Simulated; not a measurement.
# Ni2Ga4Nd2, r2SCAN +U: a self-consistent calculation at fixed positions

Program: an electronic-structure code (development build), plane waves with its own PAW datasets. The cell matches entry 1523732 of the Crystallography Open Database, at 1.013 times its volume per atom.

## Input

Lengths are in Å, energies in eV and positions fractional. Keys for the starting density, mixing and convergence are left out.

```yaml
crystal:
  lattice:
    - [4.21015, 0.0, 0.0]
    - [2.105075, -8.820023, 0.0]
    - [0.0, 0.0, -4.150895]
  atoms:
    - { symbol: Ni, position: [0.416, 0.168, 0.5] }
    - { symbol: Ni, position: [0.584, 0.832, 0.5] }
    - { symbol: Ga, position: [0.0, 0.0, 0.5] }
    - { symbol: Nd, position: [0.136, 0.728, 0.0] }
    - { symbol: Nd, position: [0.864, 0.272, 0.0] }
    - { symbol: Ga, position: [0.288, 0.424, 0.5] }
    - { symbol: Ga, position: [0.712, 0.576, 0.5] }
    - { symbol: Ga, position: [0.5, 0.0, 0.0] }
kpoints:
  mp_grid: { grid: [5, 2, 4], shift: [0.0, 0.0, 0.5] }
magnetization:
  spin_polarized: false
scf:
  occupations: { method: cold, width: 0.1765 }
hamiltonian:
  pseudopotentials: { kind: paw }
  xc: r2scan
  hubbard:
    projectors: all-electron-ortho-atomic
    sites:
      - { species: Nd, l: f, u_eff: 6.27 }
      - { species: Ni, l: d, u_eff: 5.17 }
basis:
  ecutwfc: 500
```

## Result

- Free energy: -41531.9519 eV per cell, -5191.4940 eV per atom (its zero depends on the PAW datasets)
- Energy extrapolated to zero smearing: -41531.9575 eV per cell
- Valence electrons: 116
- k-points at the start of the run: 20 (the crystal's symmetry wasn't imposed)
- Spin: not polarised

Electrons near each atom are the smooth valence density's integral over a sphere (radii in Å: Ni 1.38, Ga 1.40, Nd 1.40). The spheres may overlap, only waves up to 11 Å⁻¹ are summed, and the values aren't ionic charges.

| Atom | Electrons |
|---|---|
| Ni 1 | 17.92 |
| Ni 2 | 17.92 |
| Ga 3 | 12.20 |
| Nd 4 | 11.55 |
| Nd 5 | 11.55 |
| Ga 6 | 12.33 |
| Ga 7 | 12.33 |
| Ga 8 | 12.22 |

Eigenvalues of the Hubbard occupation matrices (for one spin):

- Ni 1 3d: 0.87 0.89 0.91 0.93 0.93
- Ni 2 3d: 0.87 0.89 0.91 0.93 0.93
- Nd 4 4f: 0.00 0.00 0.00 0.00 0.00 0.71 0.99
- Nd 5 4f: 0.00 0.00 0.00 0.00 0.00 0.71 0.99

Long-wave Fourier components of the smooth valence density, as its integral over the cell times exp(-iG·r), in electrons:

| h k l | d, Å | Re | Im |
|---|---|---|---|
| 0 1 0 | 8.820 | 16.4 | 0.00 |
| 0 2 0 | 4.410 | -0.59 | 0.00 |
| 0 0 1 | 4.151 | -34.2 | 0.00 |
| 1 0 0 | 4.095 | -20.0 | 0.00 |
| 1 1 0 | 4.095 | -20.0 | 0.00 |
| 0 1 1 | 3.756 | 0.97 | 0.00 |
| 0 1 -1 | 3.756 | 0.97 | 0.00 |
| 1 2 0 | 3.423 | 0.48 | 0.00 |
| 1 -1 0 | 3.423 | 0.46 | 0.00 |
| 0 2 1 | 3.023 | -9.06 | 0.00 |
| 0 2 -1 | 3.023 | -9.06 | 0.00 |
| 0 3 0 | 2.940 | -6.71 | 0.00 |
| 1 0 1 | 2.915 | 18.0 | 0.00 |
| 1 0 -1 | 2.915 | 18.0 | 0.00 |

A later search on this cell and these settings reached a lower state, so the state above isn't the ground state.
